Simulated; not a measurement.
# O2, a composed functional: a self-consistent calculation at fixed positions

Program: an electronic-structure code (development build), plane waves with its own PAW datasets. The system is an isolated atom, molecule or cluster in a periodic box.

## Input

Lengths are in Å, energies in eV and positions fractional. Keys for the starting density, mixing and convergence are left out.

```yaml
crystal:
  lattice:
    - [9.417315, 0.0, 0.0]
    - [0.0, 11.018827, 0.0]
    - [0.0, 0.0, 9.189913]
  atoms:
    - { symbol: O, position: [0.795197, 0.237167, 0.6785] }
    - { symbol: O, position: [0.858447, 0.341278, 0.689229] }
kpoints:
  mp_grid: { grid: [1, 1, 1], shift: [0.0, 0.0, 0.0] }
magnetization:
  spin_polarized: false
scf:
  occupations: { method: fermi_dirac }
  lower_state_search: "off"
hamiltonian:
  pseudopotentials: { kind: paw }
  xc: { exchange: r2scan, correlation: pbe }
basis:
  ecutwfc: 500
```

## Result

- Free energy: -1130.1178 eV per cell, -565.0589 eV per atom (its zero depends on the PAW datasets)
- Energy extrapolated to zero smearing: -1129.9792 eV per cell
- Valence electrons: 12
- k-points at the start of the run: 1
- Spin: not polarised

Electrons near each atom are the smooth valence density's integral over a sphere (radii in Å: O 0.95). The spheres may overlap, only waves up to 11 Å⁻¹ are summed, and the values aren't ionic charges.

| Atom | Electrons |
|---|---|
| O 1 | 5.66 |
| O 2 | 5.66 |

Long-wave Fourier components of the smooth valence density, as its integral over the cell times exp(-iG·r), in electrons:

| h k l | d, Å | Re | Im |
|---|---|---|---|
| 0 1 0 | 11.019 | -2.69 | -10.7 |
| 1 0 0 | 9.417 | 5.25 | 10.0 |
| 0 0 1 | 9.190 | -4.65 | 10.5 |
| 1 1 0 | 7.159 | 7.24 | -6.46 |
| 1 -1 0 | 7.159 | -10.8 | 2.61 |
| 0 1 1 | 7.058 | 10.3 | 1.76 |
| 0 1 -1 | 7.058 | -8.47 | 6.60 |
| 1 0 1 | 6.577 | -10.8 | 0.72 |
| 1 0 -1 | 6.577 | 6.82 | -8.56 |
| 1 1 1 | 5.648 | 2.82 | 8.69 |
| 1 1 -1 | 5.648 | -8.66 | -3.93 |
| 1 -1 1 | 5.648 | 1.92 | -10.6 |
| 1 -1 -1 | 5.648 | 6.47 | 8.47 |
| 0 2 0 | 5.509 | -7.49 | 4.02 |

This state isn't known to be the ground state.
